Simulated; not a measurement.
# O2RbSm, PBE: a self-consistent calculation at fixed positions

Program: an electronic-structure code (development build), plane waves with its own PAW datasets. The cell matches entry 1534330 of the Crystallography Open Database, at 0.971 times its volume per atom.

## Input

Lengths are in Å, energies in eV and positions fractional. Keys for the starting density, mixing and convergence are left out.

```yaml
crystal:
  lattice:
    - [1.780217, 3.083425, 0.0]
    - [-1.780217, 3.083425, 0.0]
    - [0.0, -2.055613, 6.454012]
  atoms:
    - { symbol: O, position: [0.22, 0.22, 0.66] }
    - { symbol: O, position: [0.78, 0.78, 0.34] }
    - { symbol: Rb, position: [0.0, 0.0, 0.0] }
    - { symbol: Sm, position: [0.5, 0.5, 0.5] }
kpoints:
  mp_grid: { grid: [6, 6, 3], shift: [0.5, 0.5, 0.5] }
magnetization:
  spin_polarized: false
scf:
  occupations: { method: fermi_dirac }
  lower_state_search: "off"
hamiltonian:
  pseudopotentials: { kind: paw }
  xc: pbe
basis:
  ecutwfc: 420
```

## Result

- Free energy: -12647.2550 eV per cell, -3161.8138 eV per atom (its zero depends on the PAW datasets)
- Energy extrapolated to zero smearing: -12646.9115 eV per cell
- Valence electrons: 37
- k-points at the start of the run: 33
- Spin: not polarised

Electrons near each atom are the smooth valence density's integral over a sphere (radii in Å: O 0.95, Rb 1.40, Sm 1.40). The spheres may overlap, only waves up to 11 Å⁻¹ are summed, and the values aren't ionic charges.

| Atom | Electrons |
|---|---|
| O 1 | 5.66 |
| O 2 | 5.66 |
| Rb 3 | 7.51 |
| Sm 4 | 13.94 |

Long-wave Fourier components of the smooth valence density, as the integral over the cell of the density times exp(-iG·r), in electrons:

| h k l | d, Å | Re | Im |
|---|---|---|---|
| 0 0 1 | 6.454 | -12.6 | 0.00 |
| 0 0 2 | 3.227 | 9.69 | 0.00 |
| 0 1 0 | 3.045 | -2.80 | 0.00 |
| 1 1 -1 | 3.045 | -2.80 | 0.00 |
| 1 0 0 | 3.045 | -2.80 | 0.00 |
| 0 1 -1 | 2.938 | 4.17 | 0.00 |
| 1 1 0 | 2.938 | 4.17 | 0.00 |
| 1 0 -1 | 2.938 | 4.17 | 0.00 |
| 0 1 1 | 2.601 | 16.9 | 0.00 |
| 1 0 1 | 2.601 | 16.9 | 0.00 |
| 1 1 -2 | 2.601 | 16.9 | 0.00 |
| 0 1 -2 | 2.412 | 2.23 | 0.00 |
| 1 0 -2 | 2.412 | 2.23 | 0.00 |
| 1 1 1 | 2.412 | 2.23 | 0.00 |

This state isn't known to be the ground state. Spin polarisation was switched off, and a magnetic state may lie much lower.
